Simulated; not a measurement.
# Sn2Ca, r2SCAN: a self-consistent calculation at fixed positions

Program: an electronic-structure code (development build), plane waves with its own PAW datasets. The cell is a known structure type with other elements put in, at an estimated volume. It was generated, and needn't be a real material.

## Input

Lengths are in Å, energies in eV and positions fractional. Keys for the starting density, mixing and convergence are left out.

```yaml
crystal:
  lattice:
    - [0.0, 4.609527, 0.0]
    - [4.609527, 0.0, 0.0]
    - [2.304763, 2.304763, -5.36648]
  atoms:
    - { symbol: Sn, position: [0.75, 0.25, 0.5] }
    - { symbol: Sn, position: [0.25, 0.75, 0.5] }
    - { symbol: Ca, position: [0.0, 0.0, 0.0] }
kpoints:
  mp_grid: { grid: [4, 4, 4], shift: [0.0, 0.0, 0.0] }
magnetization:
  spin_polarized: false
scf:
  occupations: { method: fermi_dirac }
  lower_state_search: "off"
hamiltonian:
  pseudopotentials: { kind: paw }
  xc: r2scan
basis:
  ecutwfc: 500
```

## Result

- Free energy: -13899.6267 eV per cell, -4633.2089 eV per atom (its zero depends on the PAW datasets)
- Energy extrapolated to zero smearing: -13899.5929 eV per cell
- Valence electrons: 38
- k-points at the start of the run: 13
- Spin: not polarised

Electrons near each atom are the smooth valence density's integral over a sphere (radii in Å: Sn 1.40, Ca 1.40). The spheres may overlap, only waves up to 11 Å⁻¹ are summed, and the values aren't ionic charges.

| Atom | Electrons |
|---|---|
| Sn 1 | 12.12 |
| Sn 2 | 12.12 |
| Ca 3 | 8.27 |

Long-wave Fourier components of the smooth valence density, as its integral over the cell times exp(-iG·r), in electrons:

| h k l | d, Å | Re | Im |
|---|---|---|---|
| 0 0 1 | 5.367 | -15.2 | 0.00 |
| 0 1 0 | 4.235 | 6.96 | 0.00 |
| 0 1 1 | 4.235 | 6.96 | 0.00 |
| 1 0 0 | 4.235 | 6.96 | 0.00 |
| 1 0 1 | 4.235 | 6.96 | 0.00 |
| 1 1 1 | 3.259 | -11.5 | 0.00 |
| 1 -1 0 | 3.259 | -11.5 | 0.00 |
| 0 1 2 | 2.826 | 5.24 | 0.00 |
| 0 1 -1 | 2.826 | 5.24 | 0.00 |
| 1 0 2 | 2.826 | 5.24 | 0.00 |
| 1 0 -1 | 2.826 | 5.24 | 0.00 |
| 1 1 0 | 2.786 | 20.4 | 0.00 |
| 1 1 2 | 2.786 | 20.4 | 0.00 |
| 1 -1 1 | 2.786 | 20.4 | 0.00 |

This state isn't known to be the ground state.
